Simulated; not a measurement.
# LiBr, PBE: a self-consistent calculation at fixed positions

Program: an electronic-structure code (development build), plane waves with its own PAW datasets. The cell is strained, with displaced atoms. It was generated, and needn't be a real material.

## Input

Lengths are in Å, energies in eV and positions fractional. Keys for the starting density, mixing and convergence are left out.

```yaml
crystal:
  lattice:
    - [-0.090054, 2.870348, 2.768598]
    - [2.750662, -0.079546, 2.75809]
    - [2.72969, 2.838867, -0.058574]
  atoms:
    - { symbol: Li, position: [0.030566, 0.947695, 0.977769] }
    - { symbol: Br, position: [0.525569, 0.516798, 0.485767] }
kpoints:
  mp_grid: { grid: [5, 6, 6], shift: [0.5, 0.5, 0.0] }
magnetization:
  spin_polarized: false
scf:
  occupations: { method: fermi_dirac }
  lower_state_search: "off"
hamiltonian:
  pseudopotentials: { kind: paw }
  xc: pbe
basis:
  ecutwfc: 420
```

## Result

- Free energy: -2990.9210 eV per cell, -1495.4605 eV per atom (its zero depends on the PAW datasets)
- Energy extrapolated to zero smearing: -2990.9210 eV per cell
- Valence electrons: 10
- k-points at the start of the run: 90
- Spin: not polarised

Electrons near each atom are the smooth valence density's integral over a sphere (radii in Å: Li 1.40, Br 1.40). The spheres may overlap, only waves up to 11 Å⁻¹ are summed, and the values aren't ionic charges.

| Atom | Electrons |
|---|---|
| Li 1 | 2.48 |
| Br 2 | 6.12 |

Long-wave Fourier components of the smooth valence density, as its integral over the cell times exp(-iG·r), in electrons:

| h k l | d, Å | Re | Im |
|---|---|---|---|
| 1 0 0 | 3.310 | -1.53 | 0.18 |
| 0 1 0 | 3.291 | -1.60 | 1.00 |
| 0 0 1 | 3.262 | -1.48 | -0.04 |
| 1 1 1 | 3.172 | -1.36 | 1.10 |
| 1 0 1 | 2.892 | 4.44 | -0.28 |
| 1 1 0 | 2.792 | 4.10 | -0.40 |
| 0 1 1 | 2.783 | 3.99 | 0.75 |
| 1 -1 0 | 2.046 | 2.15 | -0.80 |
| 0 1 -1 | 2.027 | 2.26 | 0.13 |
| 1 0 -1 | 1.996 | 2.11 | -0.66 |
| 2 1 1 | 1.991 | 2.17 | -0.11 |
| 1 1 2 | 1.967 | 2.02 | 0.55 |
| 1 2 1 | 1.946 | 1.80 | 0.67 |
| 1 -1 1 | 1.756 | 1.04 | -0.55 |

This state isn't known to be the ground state.
